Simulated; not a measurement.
# PrRh3B2, PBE +U: a self-consistent calculation at fixed positions

Program: an electronic-structure code (development build), plane waves with its own PAW datasets. The cell is strained, with displaced atoms. It was generated, and needn't be a real material.

## Input

Lengths are in Å, energies in eV and positions fractional. Keys for the starting density, mixing and convergence are left out.

```yaml
crystal:
  lattice:
    - [2.598695, 4.711011, 0.084876]
    - [-2.927245, 4.9007, 0.267055]
    - [-0.10357, 0.115513, 3.125547]
  atoms:
    - { symbol: Pr, position: [0.036679, 0.979985, 0.071818] }
    - { symbol: Rh, position: [0.541542, 0.497464, 0.569069] }
    - { symbol: Rh, position: [0.465189, 0.023886, 0.486828] }
    - { symbol: Rh, position: [0.973274, 0.48833, 0.498874] }
    - { symbol: B, position: [0.332002, 0.36008, 0.94731] }
    - { symbol: B, position: [0.637617, 0.681755, 0.032635] }
kpoints:
  mp_grid: { grid: [4, 4, 6], shift: [0.0, 0.5, 0.0] }
magnetization:
  spin_polarized: false
scf:
  occupations: { method: fermi_dirac, width: 0.0827 }
hamiltonian:
  pseudopotentials: { kind: paw }
  xc: pbe
  hubbard:
    projectors: all-electron-ortho-atomic
    sites: [{ species: Pr, l: f, u_eff: 2.41 }]
basis:
  ecutwfc: 420
```

## Result

- Free energy: -26455.2359 eV per cell, -4409.2060 eV per atom (its zero depends on the PAW datasets)
- Energy extrapolated to zero smearing: -26455.2003 eV per cell
- Valence electrons: 70
- k-points at the start of the run: 48
- Spin: not polarised

Electrons near each atom are the smooth valence density's integral over a sphere (radii in Å: Pr 1.40, Rh 1.40, B 1.15). The spheres may overlap, only waves up to 11 Å⁻¹ are summed, and the values aren't ionic charges.

| Atom | Electrons |
|---|---|
| Pr 1 | 10.55 |
| Rh 2 | 16.91 |
| Rh 3 | 16.50 |
| Rh 4 | 16.71 |
| B 5 | 2.92 |
| B 6 | 3.11 |

Eigenvalues of the Hubbard occupation matrices (for one spin):

- Pr 1 4f: 0.01 0.01 0.02 0.03 0.03 0.04 0.94

Long-wave Fourier components of the smooth valence density, as the integral over the cell of the density times exp(-iG·r), in electrons:

| h k l | d, Å | Re | Im |
|---|---|---|---|
| 0 1 0 | 4.914 | -7.52 | -1.91 |
| 1 1 0 | 4.788 | -6.76 | -8.64 |
| 1 0 0 | 4.646 | -7.11 | 0.60 |
| 0 0 1 | 3.115 | -24.0 | 1.28 |
| 1 2 0 | 2.843 | -3.00 | 5.97 |
| 1 -1 0 | 2.754 | -2.86 | -8.41 |
| 0 1 1 | 2.747 | 13.0 | -4.10 |
| 1 1 1 | 2.699 | 14.0 | 7.49 |
| 2 1 0 | 2.687 | -1.62 | 2.13 |
| 1 0 -1 | 2.610 | 12.0 | 2.38 |
| 1 0 1 | 2.565 | 9.46 | -7.58 |
| 1 1 -1 | 2.531 | 12.7 | 1.68 |
| 0 1 -1 | 2.528 | 10.5 | 9.27 |
| 0 2 0 | 2.457 | 28.9 | 0.05 |

This state isn't known to be the ground state. Spin polarisation was switched off, and a magnetic state may lie much lower.
